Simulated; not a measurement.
# Tm2Hg2, r2SCAN: a self-consistent calculation at fixed positions

Program: an electronic-structure code (development build), plane waves with its own PAW datasets. The cell is strained, with displaced atoms. It was generated, and needn't be a real material.

## Input

Lengths are in Å, energies in eV and positions fractional. Keys for the starting density, mixing and convergence are left out.

```yaml
crystal:
  lattice:
    - [3.71246, 0.071496, -3.921925]
    - [-0.001749, 3.695883, -0.073245]
    - [3.59818, -0.074993, 3.807645]
  atoms:
    - { symbol: Tm, position: [0.014159, 0.500984, 0.476135] }
    - { symbol: Tm, position: [0.539524, 0.512661, 0.018137] }
    - { symbol: Hg, position: [0.985854, 0.044922, 0.002383] }
    - { symbol: Hg, position: [0.522966, 0.906598, 0.479857] }
kpoints:
  mp_grid: { grid: [4, 5, 4], shift: [0.5, 0.0, 0.5] }
magnetization:
  spin_polarized: false
scf:
  occupations: { method: fermi_dirac }
  lower_state_search: standard
hamiltonian:
  pseudopotentials: { kind: paw }
  xc: r2scan
basis:
  ecutwfc: 500
```

## Result

- Free energy: -53501.8026 eV per cell, -13375.4506 eV per atom (its zero depends on the PAW datasets)
- Energy extrapolated to zero smearing: -53501.4940 eV per cell
- Valence electrons: 86
- k-points at the start of the run: 40
- Spin: not polarised

Electrons near each atom are the smooth valence density's integral over a sphere (radii in Å: Tm 1.40, Hg 1.40). The spheres may overlap, only waves up to 11 Å⁻¹ are summed, and the values aren't ionic charges.

| Atom | Electrons |
|---|---|
| Tm 1 | 20.85 |
| Tm 2 | 20.89 |
| Hg 3 | 18.69 |
| Hg 4 | 18.73 |

Long-wave Fourier components of the smooth valence density, as the integral over the cell of the density times exp(-iG·r), in electrons:

| h k l | d, Å | Re | Im |
|---|---|---|---|
| 1 0 0 | 5.391 | 0.65 | 7.13 |
| 0 0 1 | 5.229 | 0.23 | -7.63 |
| 1 0 -1 | 3.861 | -5.79 | 4.17 |
| 0 1 0 | 3.694 | -8.88 | 5.52 |
| 1 0 1 | 3.654 | -4.79 | 5.94 |
| 1 1 0 | 3.084 | 0.23 | -11.6 |
| 0 1 -1 | 3.057 | 0.69 | -12.1 |
| 1 -1 0 | 3.011 | 2.19 | 11.6 |
| 0 1 1 | 2.979 | 2.64 | -6.54 |
| 1 1 -1 | 2.722 | 51.1 | -5.25 |
| 2 0 0 | 2.695 | 49.5 | -10.9 |
| 1 -1 -1 | 2.619 | 45.9 | -8.31 |
| 0 0 2 | 2.615 | 49.5 | 3.43 |
| 1 -1 1 | 2.600 | 47.5 | -5.45 |

This state isn't known to be the ground state. Spin polarisation was switched off, and a magnetic state may lie much lower.
